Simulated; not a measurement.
# Ni4Li2Sn2, r2SCAN: a self-consistent calculation at fixed positions

Program: an electronic-structure code (development build), plane waves with its own PAW datasets. The cell is strained, with displaced atoms. It was generated, and needn't be a real material.

## Input

Lengths are in Å, energies in eV and positions fractional. Keys for the starting density, mixing and convergence are left out.

```yaml
crystal:
  lattice:
    - [-3.028934, -0.003192, 2.977424]
    - [2.989199, -0.019087, 2.93769]
    - [-0.015895, 6.001552, -0.022279]
  atoms:
    - { symbol: Ni, position: [0.981367, 0.494652, 0.240664], spin: 2.0 }
    - { symbol: Ni, position: [0.499595, 0.011797, 0.764287], spin: 2.0 }
    - { symbol: Ni, position: [0.986677, 0.506964, 0.745537], spin: -2.0 }
    - { symbol: Ni, position: [0.504073, 0.005334, 0.250326], spin: -2.0 }
    - { symbol: Li, position: [0.017387, 0.009452, 0.483756], spin: 0.0 }
    - { symbol: Li, position: [0.501854, 0.495509, 0.989817], spin: 0.0 }
    - { symbol: Sn, position: [0.997777, 0.998063, 0.008151], spin: 0.0 }
    - { symbol: Sn, position: [0.487781, 0.491297, 0.49384], spin: 0.0 }
kpoints:
  mp_grid: { grid: [4, 4, 3], shift: [0.0, 0.0, 0.5] }
magnetization:
  spin_polarized: true
scf:
  occupations: { method: fermi_dirac }
hamiltonian:
  pseudopotentials: { kind: paw }
  xc: r2scan
basis:
  ecutwfc: 500
```

## Result

- Free energy: -35870.2770 eV per cell, -4483.7846 eV per atom (its zero depends on the PAW datasets)
- Energy extrapolated to zero smearing: -35870.1866 eV per cell
- Valence electrons: 106
- k-points at the start of the run: 26
- Spin: collinear
- Total spin moment of the cell: about -1.5 μB

Electrons near each atom are the smooth valence density's integral over a sphere (radii in Å: Ni 1.38, Li 1.40, Sn 1.40). The spheres may overlap, only waves up to 11 Å⁻¹ are summed, and the values aren't ionic charges. The spin moments are the program's own, from other spheres that don't overlap.

| Atom | Electrons | Spin moment, μB |
|---|---|---|
| Ni 1 | 17.75 | -0.33 |
| Ni 2 | 17.65 | -0.39 |
| Ni 3 | 17.66 | -0.40 |
| Ni 4 | 17.76 | -0.33 |
| Li 5 | 3.19 | -0.01 |
| Li 6 | 3.24 | 0.00 |
| Sn 7 | 12.68 | -0.01 |
| Sn 8 | 12.61 | -0.02 |

Long-wave Fourier components of the smooth valence density, as its integral over the cell times exp(-iG·r), in electrons:

| h k l | d, Å | Re | Im |
|---|---|---|---|
| 0 0 1 | 6.001 | 1.98 | -1.22 |
| 1 0 0 | 4.247 | -0.14 | 2.61 |
| 0 1 0 | 4.190 | -0.02 | -2.16 |
| 1 0 -1 | 3.469 | 12.5 | 1.48 |
| 1 0 1 | 3.464 | 14.2 | 0.80 |
| 0 1 -1 | 3.450 | 15.5 | 1.09 |
| 0 1 1 | 3.421 | 14.3 | -0.04 |
| 1 -1 0 | 3.009 | -34.3 | -4.04 |
| 0 0 2 | 3.001 | -34.3 | 0.57 |
| 1 1 0 | 2.957 | -34.2 | 0.18 |
| 1 -1 1 | 2.696 | -0.06 | -0.83 |
| 1 -1 -1 | 2.684 | -2.97 | 0.34 |
| 1 1 -1 | 2.661 | 0.14 | 0.34 |
| 1 1 1 | 2.645 | -2.97 | -1.25 |

This state isn't known to be the ground state.
